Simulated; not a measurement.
# As4Rh4La4F, PBE: a self-consistent calculation at fixed positions

Program: an electronic-structure code (development build), plane waves with its own PAW datasets. The cell is a crystal's, with a point defect. It was generated, and needn't be a real material.

## Input

Lengths are in Å, energies in eV and positions fractional. Keys for the starting density, mixing and convergence are left out.

```yaml
crystal:
  lattice:
    - [-2.10391, 2.232974, 7.847713]
    - [4.387206, -0.054254, 0.065435]
    - [-0.108507, 8.528262, 0.082655]
  atoms:
    - { symbol: As, position: [0.999999, 0.997279, 0.993543] }
    - { symbol: As, position: [0.997126, 0.990128, 0.496195] }
    - { symbol: As, position: [0.501383, 0.244565, 0.62166] }
    - { symbol: As, position: [0.506641, 0.245921, 0.119529] }
    - { symbol: Rh, position: [0.34261, 0.163794, 0.913882] }
    - { symbol: Rh, position: [0.327006, 0.173819, 0.42481] }
    - { symbol: Rh, position: [0.834719, 0.435908, 0.550217] }
    - { symbol: Rh, position: [0.833762, 0.427536, 0.031106] }
    - { symbol: La, position: [0.157756, 0.576952, 0.210741] }
    - { symbol: La, position: [0.165213, 0.584773, 0.7213] }
    - { symbol: La, position: [0.662088, 0.845665, 0.833172] }
    - { symbol: La, position: [0.662361, 0.832287, 0.327215] }
    - { symbol: F, position: [0.441789, 0.45455, 0.529718] }
kpoints:
  mp_grid: { grid: [3, 4, 3], shift: [0.0, 0.5, 0.5] }
magnetization:
  spin_polarized: false
scf:
  occupations: { method: fermi_dirac }
  lower_state_search: "off"
hamiltonian:
  pseudopotentials: { kind: paw }
  xc: pbe
basis:
  ecutwfc: 420
```

## Result

- Free energy: -70850.4450 eV per cell, -5450.0342 eV per atom (its zero depends on the PAW datasets)
- Energy extrapolated to zero smearing: -70850.3040 eV per cell
- Valence electrons: 179
- k-points at the start of the run: 18
- Spin: not polarised

Electrons near each atom are the smooth valence density's integral over a sphere (radii in Å: As 1.40, Rh 1.40, La 1.40, F 0.96). The spheres may overlap, only waves up to 11 Å⁻¹ are summed, and the values aren't ionic charges.

| Atom | Electrons |
|---|---|
| As 1 | 14.15 |
| As 2 | 14.15 |
| As 3 | 16.23 |
| As 4 | 14.18 |
| Rh 5 | 16.26 |
| Rh 6 | 16.84 |
| Rh 7 | 16.22 |
| Rh 8 | 16.24 |
| La 9 | 8.12 |
| La 10 | 8.17 |
| La 11 | 8.16 |
| La 12 | 8.16 |
| F 13 | 7.31 |

Long-wave Fourier components of the smooth valence density, as its integral over the cell times exp(-iG·r), in electrons:

| h k l | d, Å | Re | Im |
|---|---|---|---|
| 0 0 1 | 8.187 | -5.49 | 4.35 |
| 1 0 0 | 7.856 | -6.09 | -1.25 |
| 1 0 1 | 6.676 | 5.34 | 2.37 |
| 1 0 -1 | 5.012 | 4.91 | 4.82 |
| 0 1 0 | 4.257 | 3.60 | -42.6 |
| 1 -1 0 | 4.191 | 14.8 | -45.4 |
| 1 0 2 | 4.134 | 36.6 | 11.2 |
| 0 0 2 | 4.094 | 49.7 | -9.49 |
| 2 0 1 | 4.005 | -6.46 | -3.83 |
| 2 0 0 | 3.928 | 15.5 | 27.3 |
| 1 -1 1 | 3.901 | -6.64 | -0.76 |
| 0 1 1 | 3.847 | 7.00 | -0.10 |
| 0 1 -1 | 3.710 | 4.17 | 2.12 |
| 1 -1 -1 | 3.580 | -10.3 | 0.46 |

This state isn't known to be the ground state.
